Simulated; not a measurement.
# PrIrPd3, PBE0: a self-consistent calculation at fixed positions

Program: an electronic-structure code (development build), plane waves with its own PAW datasets. The cell is a known structure type with other elements put in, at an estimated volume. It was generated, and needn't be a real material.

## Input

Lengths are in Å, energies in eV and positions fractional. Keys for the starting density, mixing and convergence are left out.

```yaml
crystal:
  lattice:
    - [4.312976, 0.0, 0.0]
    - [0.0, 4.312976, 0.0]
    - [0.0, 0.0, 4.312976]
  atoms:
    - { symbol: Pr, position: [0.0, 0.0, 0.0] }
    - { symbol: Ir, position: [0.5, 0.5, 0.5] }
    - { symbol: Pd, position: [0.0, 0.5, 0.5] }
    - { symbol: Pd, position: [0.5, 0.0, 0.5] }
    - { symbol: Pd, position: [0.5, 0.5, 0.0] }
kpoints:
  mp_grid: { grid: [3, 3, 3], shift: [0, 0, 0] }
magnetization:
  spin_polarized: false
scf:
  occupations: { method: fermi_dirac }
hamiltonian:
  pseudopotentials: { kind: paw }
  xc: pbe0
basis:
  ecutwfc: 420
```

## Result

The hybrid ran on the mesh above. Its free energy and density were then corrected to a 4×4×4 mesh, by adding the change that a PBE run showed between the two meshes.

- Free energy: -39784.6039 eV per cell, -7956.9208 eV per atom (its zero depends on the PAW datasets)
- Valence electrons: 84
- Spin: not polarised

Electrons near each atom are the smooth valence density's integral over a sphere (radii in Å: Pr 1.40, Ir 1.40, Pd 1.40). The spheres may overlap, only waves up to 11 Å⁻¹ are summed, and the values aren't ionic charges.

| Atom | Electrons |
|---|---|
| Pr 1 | 10.41 |
| Ir 2 | 18.06 |
| Pd 3 | 18.33 |
| Pd 4 | 18.34 |
| Pd 5 | 18.34 |

Long-wave Fourier components of the smooth valence density, as its integral over the cell times exp(-iG·r), in electrons:

| h k l | d, Å | Re | Im |
|---|---|---|---|
| 0 0 1 | 4.313 | -19.2 | 0.00 |
| 0 1 0 | 4.313 | -19.2 | 0.00 |
| 1 0 0 | 4.313 | -19.2 | 0.00 |
| 0 1 1 | 3.050 | 3.91 | 0.00 |
| 0 1 -1 | 3.050 | 3.91 | 0.00 |
| 1 0 1 | 3.050 | 3.96 | 0.00 |
| 1 0 -1 | 3.050 | 3.96 | 0.00 |
| 1 1 0 | 3.050 | 3.96 | 0.00 |
| 1 -1 0 | 3.050 | 3.96 | 0.00 |
| 1 1 1 | 2.490 | 25.5 | 0.00 |
| 1 1 -1 | 2.490 | 25.5 | 0.00 |
| 1 -1 1 | 2.490 | 25.5 | 0.00 |
| 1 -1 -1 | 2.490 | 25.5 | 0.00 |
| 0 0 2 | 2.156 | 34.2 | 0.00 |

This state isn't known to be the ground state.
